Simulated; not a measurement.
# GaErKNiF3, r2SCAN +U: a self-consistent calculation at fixed positions

Program: an electronic-structure code (development build), plane waves with its own PAW datasets. The cell is a stack of two films. It was generated, and needn't be a real material.

## Input

Lengths are in Å, energies in eV and positions fractional. Keys for the starting density, mixing and convergence are left out.

```yaml
crystal:
  lattice:
    - [4.007363, -0.100723, 0.087767]
    - [-0.121591, 4.878293, -0.030077]
    - [0.135288, -0.038406, 6.458489]
  atoms:
    - { symbol: Ga, position: [0.186221, 0.167545, 0.183464] }
    - { symbol: Er, position: [0.180106, 0.661586, 0.201049], spin: 3.0 }
    - { symbol: K, position: [0.746945, 0.392454, 0.814328] }
    - { symbol: Ni, position: [0.225466, 0.905282, 0.540027], spin: -2.0 }
    - { symbol: F, position: [0.742491, 0.90437, 0.545999] }
    - { symbol: F, position: [0.231218, 0.390196, 0.546899] }
    - { symbol: F, position: [0.217885, 0.8933, 0.808393] }
kpoints:
  mp_grid: { grid: [5, 4, 3], shift: [0.5, 0.5, 0.5] }
magnetization:
  spin_polarized: true
scf:
  occupations: { method: fermi_dirac }
hamiltonian:
  pseudopotentials: { kind: paw }
  xc: r2scan
  hubbard:
    projectors: all-electron-ortho-atomic
    sites:
      - { species: Er, l: f, u: 6.89, j: 0.47 }
      - { species: Ni, l: d, u: 6.69, j: 0.41 }
basis:
  ecutwfc: 500
```

## Result

- Free energy: -25705.5667 eV per cell, -3672.2238 eV per atom (its zero depends on the PAW datasets)
- Energy extrapolated to zero smearing: -25705.5434 eV per cell
- Valence electrons: 83
- k-points at the start of the run: 30
- Spin: collinear
- Total spin moment of the cell: about 2.1 μB

Electrons near each atom are the smooth valence density's integral over a sphere (radii in Å: Ga 1.40, Er 1.40, K 1.40, Ni 1.38, F 0.96). The spheres may overlap, only waves up to 11 Å⁻¹ are summed, and the values aren't ionic charges. The spin moments are the program's own, from other spheres that don't overlap.

| Atom | Electrons | Spin moment, μB |
|---|---|---|
| Ga 1 | 12.24 | 0.04 |
| Er 2 | 20.11 | 3.24 |
| K 3 | 7.87 | 0.01 |
| Ni 4 | 17.96 | -1.58 |
| F 5 | 6.74 | -0.02 |
| F 6 | 6.69 | -0.01 |
| F 7 | 6.81 | -0.01 |

Long-wave Fourier components of the smooth valence density, as its integral over the cell times exp(-iG·r), in electrons:

| h k l | d, Å | Re | Im |
|---|---|---|---|
| 0 0 1 | 6.454 | -12.8 | -8.32 |
| 0 1 0 | 4.873 | 9.16 | 13.7 |
| 1 0 0 | 4.001 | 15.0 | -39.3 |
| 0 1 -1 | 3.909 | -16.3 | -14.1 |
| 0 1 1 | 3.870 | -9.73 | -0.51 |
| 1 0 1 | 3.467 | -16.7 | -2.31 |
| 1 0 -1 | 3.338 | 19.2 | 13.8 |
| 0 0 2 | 3.227 | -5.14 | -21.1 |
| 1 -1 0 | 3.171 | -11.1 | -11.5 |
| 1 1 0 | 3.020 | 11.8 | -4.25 |
| 1 -1 1 | 2.892 | 6.20 | 0.23 |
| 1 -1 -1 | 2.801 | -11.2 | -0.74 |
| 1 1 1 | 2.762 | 11.8 | 4.04 |
| 1 1 -1 | 2.709 | -10.2 | -4.48 |

This state isn't known to be the ground state. An open f shell has many self-consistent states, and a run often ends in a higher one.
